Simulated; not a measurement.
# Yb4Ag8, PBE +U: a self-consistent calculation at fixed positions

Program: an electronic-structure code (development build), plane waves with its own PAW datasets. The cell matches entry 1509727 of the Crystallography Open Database, at 0.995 times its volume per atom.

## Input

Lengths are in Å, energies in eV and positions fractional. Keys for the starting density, mixing and convergence are left out.

```yaml
crystal:
  lattice:
    - [0.0, 7.19926043, 0.0]
    - [2.3277043, -3.59963022, 4.08533819]
    - [-4.6554086, 0.0, 8.17067638]
  atoms:
    - { symbol: Yb, position: [0.02, 0.54, 0.77] }
    - { symbol: Yb, position: [0.52, 0.54, 0.27] }
    - { symbol: Yb, position: [0.48, 0.46, 0.73] }
    - { symbol: Yb, position: [0.98, 0.46, 0.23] }
    - { symbol: Ag, position: [0.145, 0.17, 0.085] }
    - { symbol: Ag, position: [0.645, 0.17, 0.585] }
    - { symbol: Ag, position: [0.025, 0.17, 0.585] }
    - { symbol: Ag, position: [0.525, 0.17, 0.085] }
    - { symbol: Ag, position: [0.355, 0.83, 0.415] }
    - { symbol: Ag, position: [0.855, 0.83, 0.915] }
    - { symbol: Ag, position: [0.475, 0.83, 0.915] }
    - { symbol: Ag, position: [0.975, 0.83, 0.415] }
kpoints:
  mp_grid: { grid: [4, 5, 3], shift: [0.0, 0.0, 0.5] }
magnetization:
  spin_polarized: true
scf:
  occupations: { method: fermi_dirac, width: 0.1217 }
hamiltonian:
  pseudopotentials: { kind: paw }
  xc: pbe
  hubbard:
    projectors: all-electron-ortho-atomic
    sites: [{ species: Yb, l: f, u_eff: 5.92 }]
basis:
  ecutwfc: 420
```

## Result

- Free energy: -115906.3532 eV per cell, -9658.8628 eV per atom (its zero depends on the PAW datasets)
- Energy extrapolated to zero smearing: -115906.2417 eV per cell
- Valence electrons: 248
- k-points at the start of the run: 31
- Spin: collinear, with every site's spin moment under 0.01 μB

Electrons near each atom are the smooth valence density's integral over a sphere (radii in Å: Yb 1.40, Ag 1.40). The spheres may overlap, only waves up to 11 Å⁻¹ are summed, and the values aren't ionic charges.

| Atom | Electrons |
|---|---|
| Yb 1 | 22.07 |
| Yb 2 | 22.07 |
| Yb 3 | 22.07 |
| Yb 4 | 22.07 |
| Ag 5 | 18.15 |
| Ag 6 | 18.15 |
| Ag 7 | 18.15 |
| Ag 8 | 18.15 |
| Ag 9 | 18.15 |
| Ag 10 | 18.15 |
| Ag 11 | 18.15 |
| Ag 12 | 18.15 |

Long-wave Fourier components of the smooth valence density, as its integral over the cell times exp(-iG·r), in electrons:

| h k l | d, Å | Re | Im |
|---|---|---|---|
| 1 0 1 | 5.402 | -22.1 | 0.00 |
| 1 -1 -1 | 5.402 | 22.1 | 0.00 |
| 0 1 2 | 4.085 | 2.42 | 0.00 |
| 0 0 2 | 4.045 | -15.9 | 0.00 |
| 0 1 0 | 4.045 | -15.9 | 0.00 |
| 2 -1 0 | 3.600 | 10.2 | 0.00 |
| 1 0 3 | 2.825 | -60.5 | 0.00 |
| 1 -2 -1 | 2.825 | 60.5 | 0.00 |
| 1 -1 -3 | 2.825 | 60.5 | 0.00 |
| 1 1 1 | 2.825 | -60.5 | 0.00 |
| 2 0 2 | 2.701 | -90.6 | 0.00 |
| 2 -2 -2 | 2.701 | -90.6 | 0.00 |
| 2 -1 2 | 2.689 | 92.3 | 0.00 |
| 2 0 0 | 2.689 | 92.3 | 0.00 |

This state isn't known to be the ground state.
